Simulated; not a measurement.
# Li3Dy, PBE: a self-consistent calculation at fixed positions

Program: an electronic-structure code (development build), plane waves with its own PAW datasets. The cell is a known structure type with other elements put in, then strained and with its atoms displaced. It was generated, and needn't be a real material.

## Input

Lengths are in Å, energies in eV and positions fractional. Keys for the starting density, mixing and convergence are left out.

```yaml
crystal:
  lattice:
    - [0.050441, 3.379957, 3.367283]
    - [3.508205, -0.043979, 3.461702]
    - [3.369545, 3.335717, 0.094681]
  atoms:
    - { symbol: Li, position: [0.48272, 0.503774, 0.498891] }
    - { symbol: Li, position: [0.243782, 0.25373, 0.260548] }
    - { symbol: Li, position: [0.740971, 0.73199, 0.752428] }
    - { symbol: Dy, position: [0.016292, 0.988938, 0.996025] }
kpoints:
  mp_grid: { grid: [5, 5, 5], shift: [0.0, 0.0, 0.0] }
magnetization:
  spin_polarized: true
scf:
  occupations: { method: fermi_dirac, width: 0.0376 }
hamiltonian:
  pseudopotentials: { kind: paw }
  xc: pbe
basis:
  ecutwfc: 420
```

## Result

- Free energy: -11218.3303 eV per cell, -2804.5826 eV per atom (its zero depends on the PAW datasets)
- Energy extrapolated to zero smearing: -11218.3035 eV per cell
- Valence electrons: 29
- k-points at the start of the run: 63
- Spin: collinear
- Total spin moment of the cell: about 5.2 μB

Electrons near each atom are the smooth valence density's integral over a sphere (radii in Å: Li 1.40, Dy 1.40). The spheres may overlap, only waves up to 11 Å⁻¹ are summed, and the values aren't ionic charges. The spin moments are the program's own, from other spheres that don't overlap.

| Atom | Electrons | Spin moment, μB |
|---|---|---|
| Li 1 | 2.69 | 0.03 |
| Li 2 | 2.77 | 0.06 |
| Li 3 | 2.77 | 0.06 |
| Dy 4 | 17.80 | 4.63 |

Long-wave Fourier components of the smooth valence density, as its integral over the cell times exp(-iG·r), in electrons:

| h k l | d, Å | Re | Im |
|---|---|---|---|
| 0 1 0 | 4.016 | 12.4 | 1.07 |
| 1 1 1 | 3.948 | 13.1 | -0.29 |
| 1 0 0 | 3.870 | 12.4 | -1.73 |
| 0 0 1 | 3.804 | 12.2 | 0.35 |
| 0 1 1 | 3.409 | 11.6 | 1.22 |
| 1 0 1 | 3.379 | 11.6 | -0.83 |
| 1 1 0 | 3.363 | 11.6 | -0.62 |
| 1 2 1 | 2.464 | 15.6 | 1.08 |
| 1 -1 0 | 2.432 | 15.4 | -1.62 |
| 2 1 1 | 2.385 | 15.2 | -0.54 |
| 0 1 -1 | 2.382 | 15.3 | 0.69 |
| 1 1 2 | 2.369 | 15.2 | 0.37 |
| 1 0 -1 | 2.330 | 15.0 | -0.88 |
| 0 2 1 | 2.099 | 8.08 | 1.59 |

This state isn't known to be the ground state. An open f shell has many self-consistent states, and a run often ends in a higher one.
